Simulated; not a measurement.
# SSc, a composed functional: a self-consistent calculation at fixed positions

Program: an electronic-structure code (development build), plane waves with its own PAW datasets. The cell is a known structure type with other elements put in, at an estimated volume. It was generated, and needn't be a real material.

## Input

Lengths are in Å, energies in eV and positions fractional. Keys for the starting density, mixing and convergence are left out.

```yaml
crystal:
  lattice:
    - [0.0, 2.636634, 2.636634]
    - [2.636634, 0.0, 2.636634]
    - [2.636634, 2.636634, 0.0]
  atoms:
    - { symbol: S, position: [0.5, 0.5, 0.5] }
    - { symbol: Sc, position: [0.0, 0.0, 0.0] }
kpoints:
  mp_grid: { grid: [4, 4, 4], shift: [0, 0, 0] }
magnetization:
  spin_polarized: false
scf:
  occupations: { method: fermi_dirac }
hamiltonian:
  pseudopotentials: { kind: paw }
  xc: { exchange: pbesol, correlation: pbesol, exx: { coeff: 0.382 } }
basis:
  ecutwfc: 420
```

## Result

The hybrid ran on the mesh above. Its free energy and density were then corrected to a 6×6×6 mesh, by adding the change that a PBEsol run showed between the two meshes.

- Free energy: -3020.3492 eV per cell, -1510.1746 eV per atom (its zero depends on the PAW datasets)
- Valence electrons: 17
- k-points at the start of the run: 8
- Spin: not polarised

Electrons near each atom are the smooth valence density's integral over a sphere (radii in Å: S 1.32, Sc 1.40). The spheres may overlap, only waves up to 11 Å⁻¹ are summed, and the values aren't ionic charges.

| Atom | Electrons |
|---|---|
| S 1 | 5.54 |
| Sc 2 | 9.50 |

Long-wave Fourier components of the smooth valence density, as its integral over the cell times exp(-iG·r), in electrons:

| h k l | d, Å | Re | Im |
|---|---|---|---|
| 1 1 1 | 3.045 | 3.60 | 0.00 |
| 0 0 1 | 3.045 | 3.60 | 0.00 |
| 0 1 0 | 3.045 | 3.60 | 0.00 |
| 1 0 0 | 3.045 | 3.60 | 0.00 |
| 0 1 1 | 2.637 | 7.56 | 0.00 |
| 1 0 1 | 2.637 | 7.56 | 0.00 |
| 1 1 0 | 2.637 | 7.56 | 0.00 |
| 1 1 2 | 1.864 | 4.18 | 0.00 |
| 1 -1 0 | 1.864 | 4.18 | 0.00 |
| 0 1 -1 | 1.864 | 4.18 | 0.00 |
| 1 0 -1 | 1.864 | 4.18 | 0.00 |
| 1 2 1 | 1.864 | 4.18 | 0.00 |
| 2 1 1 | 1.864 | 4.18 | 0.00 |
| 1 -1 1 | 1.590 | 2.69 | 0.00 |

This state isn't known to be the ground state.
